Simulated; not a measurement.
# ScO2Cu, PBE: a self-consistent calculation at fixed positions

Program: an electronic-structure code (development build), plane waves with its own PAW datasets. The cell is strained, with displaced atoms. It was generated, and needn't be a real material.

## Input

Lengths are in Å, energies in eV and positions fractional. Keys for the starting density, mixing and convergence are left out.

```yaml
crystal:
  lattice:
    - [1.621421, 2.812695, -0.004422]
    - [-1.628048, 2.816521, 0.002666]
    - [-1.638397, 0.938316, 5.766369]
  atoms:
    - { symbol: Sc, position: [0.530511, 0.9525, 0.517692] }
    - { symbol: O, position: [0.100975, 0.785805, 0.320449] }
    - { symbol: O, position: [0.904275, 0.210837, 0.688419] }
    - { symbol: Cu, position: [0.018708, 0.988799, 0.005219], spin: 1, spin_axis: [1.0, 0.0, 0.0] }
kpoints:
  mp_grid: { grid: [6, 7, 3], shift: [0.0, 0.5, 0.5] }
magnetization:
  noncollinear: true
  spin_orbit: false
  spin_spiral: { q: [-0.078, 0.219, -0.049] }
scf:
  occupations: { method: fermi_dirac }
hamiltonian:
  pseudopotentials: { kind: paw }
  xc: pbe
basis:
  ecutwfc: 420
```

## Result

- Free energy: -9900.2798 eV per cell, -2475.0700 eV per atom (its zero depends on the PAW datasets)
- Energy extrapolated to zero smearing: -9900.2798 eV per cell
- Valence electrons: 42
- k-points at the start of the run: 64
- Spin: spinor wavefunctions, with every site's spin moment under 0.01 μB

Electrons near each atom are the smooth valence density's integral over a sphere (radii in Å: Sc 1.40, O 0.95, Cu 1.40). The spheres may overlap, only waves up to 11 Å⁻¹ are summed, and the values aren't ionic charges.

| Atom | Electrons |
|---|---|
| Sc 1 | 9.88 |
| O 2 | 5.73 |
| O 3 | 5.77 |
| Cu 4 | 19.04 |

Long-wave Fourier components of the smooth valence density, as its integral over the cell times exp(-iG·r), in electrons:

| h k l | d, Å | Re | Im |
|---|---|---|---|
| 0 0 1 | 5.763 | 3.93 | 0.53 |
| 0 0 2 | 2.881 | 14.4 | -1.95 |
| 0 1 1 | 2.782 | 15.0 | -0.69 |
| 1 1 0 | 2.778 | 14.6 | -1.34 |
| 1 0 0 | 2.773 | 15.1 | -0.62 |
| 1 0 -1 | 2.677 | 21.0 | -1.61 |
| 1 1 1 | 2.676 | 21.8 | -1.19 |
| 0 1 0 | 2.676 | 21.0 | 2.64 |
| 0 1 2 | 2.364 | 11.3 | 0.76 |
| 1 1 -1 | 2.359 | 11.0 | 0.75 |
| 1 0 1 | 2.352 | 11.1 | -3.12 |
| 1 0 -2 | 2.186 | 0.91 | -1.06 |
| 1 1 2 | 2.182 | 0.76 | -0.41 |
| 0 1 -1 | 2.180 | 1.20 | -0.82 |

This state isn't known to be the ground state.
